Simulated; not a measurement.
# B2Fe2Ho, a composed functional +U: a self-consistent calculation at fixed positions

Program: an electronic-structure code (development build), plane waves with its own PAW datasets. The cell matches entry 1510689 of the Crystallography Open Database, at 1.026 times its volume per atom.

## Input

Lengths are in Å, energies in eV and positions fractional. Keys for the starting density, mixing and convergence are left out.

```yaml
crystal:
  lattice:
    - [0.0, 3.557497, 0.0]
    - [3.557497, 0.0, 0.0]
    - [1.778749, 1.778749, -4.753248]
  atoms:
    - { symbol: B, position: [0.375, 0.375, 0.25] }
    - { symbol: B, position: [0.625, 0.625, 0.75] }
    - { symbol: Fe, position: [0.75, 0.25, 0.5] }
    - { symbol: Fe, position: [0.25, 0.75, 0.5] }
    - { symbol: Ho, position: [0.0, 0.0, 0.0] }
kpoints:
  mp_grid: { grid: [5, 5, 4], shift: [0.5, 0.5, 0.5] }
magnetization:
  spin_polarized: false
scf:
  occupations: { method: gaussian, width: 0.0402 }
hamiltonian:
  pseudopotentials: { kind: paw }
  xc: { exchange: { pbe: 0.6, b88: 0.4 }, correlation: vwn5 }
  hubbard:
    projectors: all-electron-ortho-atomic
    sites:
      - { species: Fe, l: d, u_eff: 1.94 }
      - { species: Ho, l: f, u_eff: 4.93 }
basis:
  ecutwfc: 420
```

## Result

- Free energy: -20745.8483 eV per cell, -4149.1697 eV per atom (its zero depends on the PAW datasets)
- Energy extrapolated to zero smearing: -20745.8465 eV per cell
- Valence electrons: 59
- k-points at the start of the run: 50 (the crystal's symmetry wasn't imposed)
- Spin: not polarised

Electrons near each atom are the smooth valence density's integral over a sphere (radii in Å: B 1.15, Fe 1.40, Ho 1.40). The spheres may overlap, only waves up to 11 Å⁻¹ are summed, and the values aren't ionic charges.

| Atom | Electrons |
|---|---|
| B 1 | 2.90 |
| B 2 | 2.90 |
| Fe 3 | 16.28 |
| Fe 4 | 16.28 |
| Ho 5 | 18.99 |

Eigenvalues of the Hubbard occupation matrices (for one spin):

- Fe 3 3d: 0.59 0.64 0.68 0.73 0.81
- Fe 4 3d: 0.59 0.64 0.68 0.73 0.81
- Ho 5 4f: 0.02 0.17 1.00 1.00 1.00 1.00 1.00

Long-wave Fourier components of the smooth valence density, as its integral over the cell times exp(-iG·r), in electrons:

| h k l | d, Å | Re | Im |
|---|---|---|---|
| 0 0 1 | 4.753 | -10.7 | 0.00 |
| 0 1 1 | 3.332 | 12.2 | 0.00 |
| 1 0 1 | 3.332 | 12.2 | 0.00 |
| 0 1 0 | 3.332 | 12.2 | 0.00 |
| 1 0 0 | 3.332 | 12.2 | 0.00 |
| 1 -1 0 | 2.515 | -6.63 | 0.00 |
| 1 1 1 | 2.515 | -6.65 | 0.00 |
| 0 0 2 | 2.377 | 28.9 | 0.00 |
| 0 1 2 | 2.366 | 12.5 | 0.00 |
| 1 0 2 | 2.366 | 12.5 | 0.00 |
| 0 1 -1 | 2.366 | 12.5 | 0.00 |
| 1 0 -1 | 2.366 | 12.5 | 0.00 |
| 1 1 2 | 2.223 | 29.1 | 0.00 |
| 1 -1 1 | 2.223 | 29.0 | 0.00 |

This state isn't known to be the ground state.
